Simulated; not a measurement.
# LaIr3B2, a composed functional: a self-consistent calculation at fixed positions

Program: an electronic-structure code (development build), plane waves with its own PAW datasets. The cell matches entry 1510723 of the Crystallography Open Database, at 1.012 times its volume per atom.

## Input

Lengths are in Å, energies in eV and positions fractional. Keys for the starting density, mixing and convergence are left out.

```yaml
crystal:
  lattice:
    - [5.565728, 0.0, 0.0]
    - [-2.782864, 4.820063, 0.0]
    - [0.0, 0.0, 3.128777]
  atoms:
    - { symbol: La, position: [0.0, 0.0, 0.0] }
    - { symbol: Ir, position: [0.5, 0.0, 0.5] }
    - { symbol: Ir, position: [0.5, 0.5, 0.5] }
    - { symbol: Ir, position: [0.0, 0.5, 0.5] }
    - { symbol: B, position: [0.3333, 0.6667, 0.0] }
    - { symbol: B, position: [0.6666, 0.3333, 0.0] }
kpoints:
  mp_grid: { grid: [4, 4, 6], shift: [0.0, 0.0, 0.5] }
magnetization:
  spin_polarized: false
scf:
  occupations: { method: methfessel_paxton, width: 0.0104 }
  lower_state_search: "off"
hamiltonian:
  pseudopotentials: { kind: paw }
  xc: { exchange: { rpw86: 0.6, b88: 0.4 }, correlation: pbe }
basis:
  ecutwfc: 420
```

## Result

- Free energy: -42604.5528 eV per cell, -7100.7588 eV per atom (its zero depends on the PAW datasets)
- Energy extrapolated to zero smearing: -42604.5527 eV per cell
- Valence electrons: 68
- k-points at the start of the run: 21
- Spin: not polarised

Electrons near each atom are the smooth valence density's integral over a sphere (radii in Å: La 1.40, Ir 1.40, B 1.15). The spheres may overlap, only waves up to 11 Å⁻¹ are summed, and the values aren't ionic charges.

| Atom | Electrons |
|---|---|
| La 1 | 8.37 |
| Ir 2 | 16.25 |
| Ir 3 | 16.25 |
| Ir 4 | 16.25 |
| B 5 | 3.10 |
| B 6 | 3.10 |

Long-wave Fourier components of the smooth valence density, as its integral over the cell times exp(-iG·r), in electrons:

| h k l | d, Å | Re | Im |
|---|---|---|---|
| 0 1 0 | 4.820 | -8.67 | 0.00 |
| 1 0 0 | 4.820 | -8.67 | 0.00 |
| 1 -1 0 | 4.820 | -8.67 | 0.00 |
| 0 0 1 | 3.129 | -23.8 | 0.00 |
| 1 1 0 | 2.783 | -3.53 | 0.00 |
| 1 -2 0 | 2.783 | -3.53 | 0.00 |
| 2 -1 0 | 2.783 | -3.54 | 0.00 |
| 0 1 1 | 2.624 | 10.6 | 0.00 |
| 0 1 -1 | 2.624 | 10.6 | 0.00 |
| 1 0 1 | 2.624 | 10.6 | 0.00 |
| 1 0 -1 | 2.624 | 10.6 | 0.00 |
| 1 -1 1 | 2.624 | 10.6 | 0.00 |
| 1 -1 -1 | 2.624 | 10.6 | 0.00 |
| 0 2 0 | 2.410 | 24.5 | 0.00 |

This state isn't known to be the ground state.
